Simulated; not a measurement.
# CrS4, HSE06: a self-consistent calculation at fixed positions

Program: an electronic-structure code (development build), plane waves with its own PAW datasets. The system is an isolated atom, molecule or cluster in a periodic box.

## Input

Lengths are in Å, energies in eV and positions fractional. Keys for the starting density, mixing and convergence are left out.

```yaml
crystal:
  lattice:
    - [11.696176, 0.0, 0.0]
    - [0.0, 11.754756, 0.0]
    - [0.0, 0.0, 11.613135]
  atoms:
    - { symbol: Cr, position: [0.528265184, 0.495721195, 0.496594645], spin: 3 }
    - { symbol: S, position: [0.622908585, 0.402037449, 0.620212123] }
    - { symbol: S, position: [0.620443121, 0.624787802, 0.409486132] }
    - { symbol: S, position: [0.377091415, 0.58347959, 0.584005009] }
    - { symbol: S, position: [0.451765474, 0.375212198, 0.379787877] }
kpoints:
  mp_grid: { grid: [1, 1, 1], shift: [0, 0, 0] }
magnetization:
  spin_polarized: true
scf:
  occupations: { method: fermi_dirac }
hamiltonian:
  pseudopotentials: { kind: paw }
  xc: hse06
basis:
  ecutwfc: 420
```

## Result

- Free energy: -6983.5527 eV per cell, -1396.7105 eV per atom (its zero depends on the PAW datasets)
- Energy extrapolated to zero smearing: -6983.5447 eV per cell
- Valence electrons: 38
- k-points at the start of the run: 1
- Spin: collinear
- Total spin moment of the cell: about -2.0 μB

Electrons near each atom are the smooth valence density's integral over a sphere (radii in Å: Cr 1.40, S 1.32). The spheres may overlap, only waves up to 11 Å⁻¹ are summed, and the values aren't ionic charges. The spin moments are the program's own, from other spheres that don't overlap.

| Atom | Electrons | Spin moment, μB |
|---|---|---|
| Cr 1 | 13.89 | 1.65 |
| S 2 | 5.11 | -0.49 |
| S 3 | 5.12 | -0.46 |
| S 4 | 4.96 | -0.70 |
| S 5 | 5.06 | -0.58 |

Long-wave Fourier components of the smooth valence density, as its integral over the cell times exp(-iG·r), in electrons:

| h k l | d, Å | Re | Im |
|---|---|---|---|
| 0 1 0 | 11.755 | -31.1 | -0.77 |
| 1 0 0 | 11.696 | -30.9 | 4.60 |
| 0 0 1 | 11.613 | -31.4 | -0.48 |
| 1 1 0 | 8.291 | 26.1 | -2.14 |
| 1 -1 0 | 8.291 | 25.3 | -5.10 |
| 0 1 1 | 8.261 | 26.4 | -0.57 |
| 0 1 -1 | 8.261 | 26.0 | 0.25 |
| 1 0 1 | 8.241 | 26.2 | -2.45 |
| 1 0 -1 | 8.241 | 25.6 | -5.06 |
| 1 1 1 | 6.748 | -22.0 | 6.32 |
| 1 1 -1 | 6.748 | -22.4 | -1.47 |
| 1 -1 1 | 6.748 | -22.4 | -1.11 |
| 1 -1 -1 | 6.748 | -21.2 | 8.31 |
| 0 2 0 | 5.877 | 16.3 | 0.98 |

This state isn't known to be the ground state.
